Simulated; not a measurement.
# PdBi, PBEsol with spin-orbit coupling: a self-consistent calculation at fixed positions

Program: an electronic-structure code (development build), plane waves with its own PAW datasets. The cell is a known structure type with other elements put in, at an estimated volume. It was generated, and needn't be a real material.

## Input

Lengths are in Å, energies in eV and positions fractional. Keys for the starting density, mixing and convergence are left out.

```yaml
crystal:
  lattice:
    - [0.0, 3.08232, 3.08232]
    - [3.08232, 0.0, 3.08232]
    - [3.08232, 3.08232, 0.0]
  atoms:
    - { symbol: Pd, position: [0.0, 0.0, 0.0] }
    - { symbol: Bi, position: [0.5, 0.5, 0.5] }
kpoints:
  mp_grid: { grid: [5, 5, 5], shift: [0.0, 0.0, 0.0] }
magnetization:
  noncollinear: true
  spin_orbit: true
scf:
  occupations: { method: methfessel_paxton, width: 0.1029 }
hamiltonian:
  pseudopotentials: { kind: paw_fr }
  xc: pbesol
basis:
  ecutwfc: 420
```

## Result

- Free energy: -19190.9415 eV per cell, -9595.4708 eV per atom (its zero depends on the PAW datasets)
- Energy extrapolated to zero smearing: -19190.9397 eV per cell
- Valence electrons: 33
- k-points at the start of the run: 10
- Spin: spinor wavefunctions, with every site's spin moment under 0.01 μB

Electrons near each atom are the smooth valence density's integral over a sphere (radii in Å: Pd 1.40, Bi 1.40). The spheres may overlap, only waves up to 11 Å⁻¹ are summed, and the values aren't ionic charges.

| Atom | Electrons |
|---|---|
| Pd 1 | 17.01 |
| Bi 2 | 12.71 |

Long-wave Fourier components of the smooth valence density, as its integral over the cell times exp(-iG·r), in electrons:

| h k l | d, Å | Re | Im |
|---|---|---|---|
| 0 1 0 | 3.559 | 3.85 | 0.00 |
| 1 0 0 | 3.559 | 3.85 | 0.00 |
| 0 0 1 | 3.559 | 3.85 | 0.00 |
| 1 1 1 | 3.559 | 3.85 | 0.00 |
| 0 1 1 | 3.082 | 19.9 | 0.00 |
| 1 0 1 | 3.082 | 19.9 | 0.00 |
| 1 1 0 | 3.082 | 19.9 | 0.00 |
| 0 1 -1 | 2.179 | 13.5 | 0.00 |
| 1 0 -1 | 2.179 | 13.5 | 0.00 |
| 1 1 2 | 2.179 | 13.5 | 0.00 |
| 1 2 1 | 2.179 | 13.5 | 0.00 |
| 1 -1 0 | 2.179 | 13.5 | 0.00 |
| 2 1 1 | 2.179 | 13.5 | 0.00 |
| 0 2 1 | 1.859 | 2.80 | 0.00 |

This state isn't known to be the ground state.
